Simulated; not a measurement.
# CoO5, r2SCAN: a self-consistent calculation at fixed positions

Program: an electronic-structure code (development build), plane waves with its own PAW datasets. The system is an isolated atom, molecule or cluster in a periodic box.

## Input

Lengths are in Å, energies in eV and positions fractional. Keys for the starting density, mixing and convergence are left out.

```yaml
crystal:
  lattice:
    - [10.556285, 0.0, 0.0]
    - [0.0, 10.331565, 0.0]
    - [0.0, 0.0, 10.02912]
  atoms:
    - { symbol: Co, position: [0.464502435, 0.4996932, 0.486052214], spin: 3 }
    - { symbol: O, position: [0.629476243, 0.50088849, 0.456574334] }
    - { symbol: O, position: [0.370523757, 0.613893977, 0.398068842] }
    - { symbol: O, position: [0.388257132, 0.416949475, 0.610000228] }
    - { symbol: O, position: [0.489718303, 0.621417054, 0.595400123] }
    - { symbol: O, position: [0.453476585, 0.378582946, 0.389999772] }
kpoints:
  mp_grid: { grid: [1, 1, 1], shift: [0.0, 0.0, 0.0] }
magnetization:
  spin_polarized: true
scf:
  occupations: { method: fermi_dirac }
hamiltonian:
  pseudopotentials: { kind: paw }
  xc: r2scan
basis:
  ecutwfc: 500
```

## Result

- Free energy: -7956.9669 eV per cell, -1326.1612 eV per atom (its zero depends on the PAW datasets)
- Energy extrapolated to zero smearing: -7956.9565 eV per cell
- Valence electrons: 47
- k-points at the start of the run: 1
- Spin: collinear
- Total spin moment of the cell: about 7.0 μB

Electrons near each atom are the smooth valence density's integral over a sphere (radii in Å: Co 1.39, O 0.95). The spheres may overlap, only waves up to 11 Å⁻¹ are summed, and the values aren't ionic charges. The spin moments are the program's own, from other spheres that don't overlap.

| Atom | Electrons | Spin moment, μB |
|---|---|---|
| Co 1 | 19.88 | 1.25 |
| O 2 | 5.34 | 0.91 |
| O 3 | 5.30 | 0.87 |
| O 4 | 5.37 | 0.89 |
| O 5 | 5.40 | 1.03 |
| O 6 | 5.54 | 0.84 |

Long-wave Fourier components of the smooth valence density, as its integral over the cell times exp(-iG·r), in electrons:

| h k l | d, Å | Re | Im |
|---|---|---|---|
| 1 0 0 | 10.556 | -39.8 | -9.43 |
| 0 1 0 | 10.332 | -40.0 | 0.93 |
| 0 0 1 | 10.029 | -40.3 | -3.19 |
| 1 1 0 | 7.384 | 34.0 | 6.53 |
| 1 -1 0 | 7.384 | 34.0 | 7.63 |
| 1 0 1 | 7.271 | 34.2 | 9.41 |
| 1 0 -1 | 7.271 | 34.5 | 4.94 |
| 0 1 1 | 7.196 | 34.2 | 1.60 |
| 0 1 -1 | 7.196 | 35.5 | -3.65 |
| 1 1 1 | 5.946 | -28.6 | -8.45 |
| 1 1 -1 | 5.946 | -31.1 | -0.94 |
| 1 -1 1 | 5.946 | -31.7 | -6.12 |
| 1 -1 -1 | 5.946 | -27.6 | -6.03 |
| 2 0 0 | 5.278 | 23.6 | 15.4 |

This state isn't known to be the ground state.
